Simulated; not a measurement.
# Sn2Nb6, BLYP: a self-consistent calculation at fixed positions

Program: an electronic-structure code (development build), plane waves with its own PAW datasets. The cell matches entry 1523423 of the Crystallography Open Database, at 0.968 times its volume per atom.

## Input

Lengths are in Å, energies in eV and positions fractional. Keys for the starting density, mixing and convergence are left out.

```yaml
crystal:
  lattice:
    - [5.23185641, 0.0, 0.0]
    - [0.0, 5.23185641, 0.0]
    - [0.0, 0.0, 5.23185641]
  atoms:
    - { symbol: Sn, position: [0.0, 0.0, 0.0] }
    - { symbol: Sn, position: [0.5, 0.5, 0.5] }
    - { symbol: Nb, position: [0.25, 0.0, 0.5] }
    - { symbol: Nb, position: [0.5, 0.75, 0.0] }
    - { symbol: Nb, position: [0.75, 0.0, 0.5] }
    - { symbol: Nb, position: [0.5, 0.25, 0.0] }
    - { symbol: Nb, position: [0.0, 0.5, 0.75] }
    - { symbol: Nb, position: [0.0, 0.5, 0.25] }
kpoints:
  mp_grid: { grid: [4, 4, 4], shift: [0.5, 0.5, 0.5] }
magnetization:
  spin_polarized: false
scf:
  occupations: { method: fermi_dirac }
  lower_state_search: "off"
hamiltonian:
  pseudopotentials: { kind: paw }
  xc: blyp
basis:
  ecutwfc: 420
```

## Result

- Free energy: -39471.7542 eV per cell, -4933.9693 eV per atom (its zero depends on the PAW datasets)
- Energy extrapolated to zero smearing: -39471.5882 eV per cell
- Valence electrons: 106
- k-points at the start of the run: 4
- Spin: not polarised

Electrons near each atom are the smooth valence density's integral over a sphere (radii in Å: Sn 1.40, Nb 1.40). The spheres may overlap, only waves up to 11 Å⁻¹ are summed, and the values aren't ionic charges.

| Atom | Electrons |
|---|---|
| Sn 1 | 12.72 |
| Sn 2 | 12.72 |
| Nb 3 | 11.56 |
| Nb 4 | 11.56 |
| Nb 5 | 11.56 |
| Nb 6 | 11.56 |
| Nb 7 | 11.56 |
| Nb 8 | 11.56 |

Long-wave Fourier components of the smooth valence density, as its integral over the cell times exp(-iG·r), in electrons:

| h k l | d, Å | Re | Im |
|---|---|---|---|
| 0 1 1 | 3.700 | 2.45 | 0.00 |
| 0 1 -1 | 3.700 | 2.45 | 0.00 |
| 1 0 1 | 3.700 | 2.45 | 0.00 |
| 1 0 -1 | 3.700 | 2.45 | 0.00 |
| 1 1 0 | 3.700 | 2.45 | 0.00 |
| 1 -1 0 | 3.700 | 2.45 | 0.00 |
| 0 0 2 | 2.616 | 26.0 | 0.00 |
| 0 2 0 | 2.616 | 26.0 | 0.00 |
| 2 0 0 | 2.616 | 26.0 | 0.00 |
| 0 1 2 | 2.340 | 19.5 | 0.00 |
| 0 1 -2 | 2.340 | 19.5 | 0.00 |
| 0 2 1 | 2.340 | -19.5 | 0.00 |
| 0 2 -1 | 2.340 | -19.5 | 0.00 |
| 1 0 2 | 2.340 | -19.5 | 0.00 |

This state isn't known to be the ground state.
